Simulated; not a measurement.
# MnI2, PBE: a self-consistent calculation at fixed positions

Program: an electronic-structure code (development build), plane waves with its own PAW datasets. The cell is strained, with displaced atoms. It was generated, and needn't be a real material.

## Input

Lengths are in Å, energies in eV and positions fractional. Keys for the starting density, mixing and convergence are left out.

```yaml
crystal:
  lattice:
    - [4.088218, -0.015901, -0.045524]
    - [-2.05788, 3.570033, -0.028301]
    - [-0.074633, -0.096663, 6.841622]
  atoms:
    - { symbol: Mn, position: [0.938409, 0.005898, 0.950859] }
    - { symbol: I, position: [0.321553, 0.59562, 0.244342] }
    - { symbol: I, position: [0.602042, 0.314198, 0.778024] }
kpoints:
  mp_grid: { grid: [5, 5, 3], shift: [0.0, 0.5, 0.5] }
magnetization:
  spin_polarized: false
scf:
  occupations: { method: fermi_dirac }
  lower_state_search: "off"
hamiltonian:
  pseudopotentials: { kind: paw }
  xc: pbe
basis:
  ecutwfc: 420
```

## Result

- Free energy: -18923.5553 eV per cell, -6307.8518 eV per atom (its zero depends on the PAW datasets)
- Energy extrapolated to zero smearing: -18923.4529 eV per cell
- Valence electrons: 49
- k-points at the start of the run: 38
- Spin: not polarised

Electrons near each atom are the smooth valence density's integral over a sphere (radii in Å: Mn 1.40, I 1.40). The spheres may overlap, only waves up to 11 Å⁻¹ are summed, and the values aren't ionic charges.

| Atom | Electrons |
|---|---|
| Mn 1 | 14.18 |
| I 2 | 15.03 |
| I 3 | 15.12 |

Long-wave Fourier components of the smooth valence density, as its integral over the cell times exp(-iG·r), in electrons:

| h k l | d, Å | Re | Im |
|---|---|---|---|
| 0 0 1 | 6.838 | 16.3 | 3.87 |
| 0 1 0 | 3.561 | -2.66 | -4.52 |
| 1 -1 0 | 3.558 | 5.93 | 4.90 |
| 1 0 0 | 3.533 | -3.64 | 0.81 |
| 0 0 2 | 3.419 | -12.6 | 9.59 |
| 0 1 -1 | 3.196 | -6.59 | -9.91 |
| 1 0 -1 | 3.182 | 24.8 | 5.30 |
| 1 -1 -1 | 3.163 | -10.3 | 0.69 |
| 1 -1 1 | 3.150 | 27.8 | 4.97 |
| 0 1 1 | 3.122 | 24.5 | 5.99 |
| 1 0 1 | 3.097 | -8.98 | 3.91 |
| 0 1 -2 | 2.502 | 14.3 | -2.49 |
| 1 0 -2 | 2.499 | 21.2 | 2.76 |
| 1 -1 -2 | 2.471 | 8.58 | -1.79 |

This state isn't known to be the ground state.
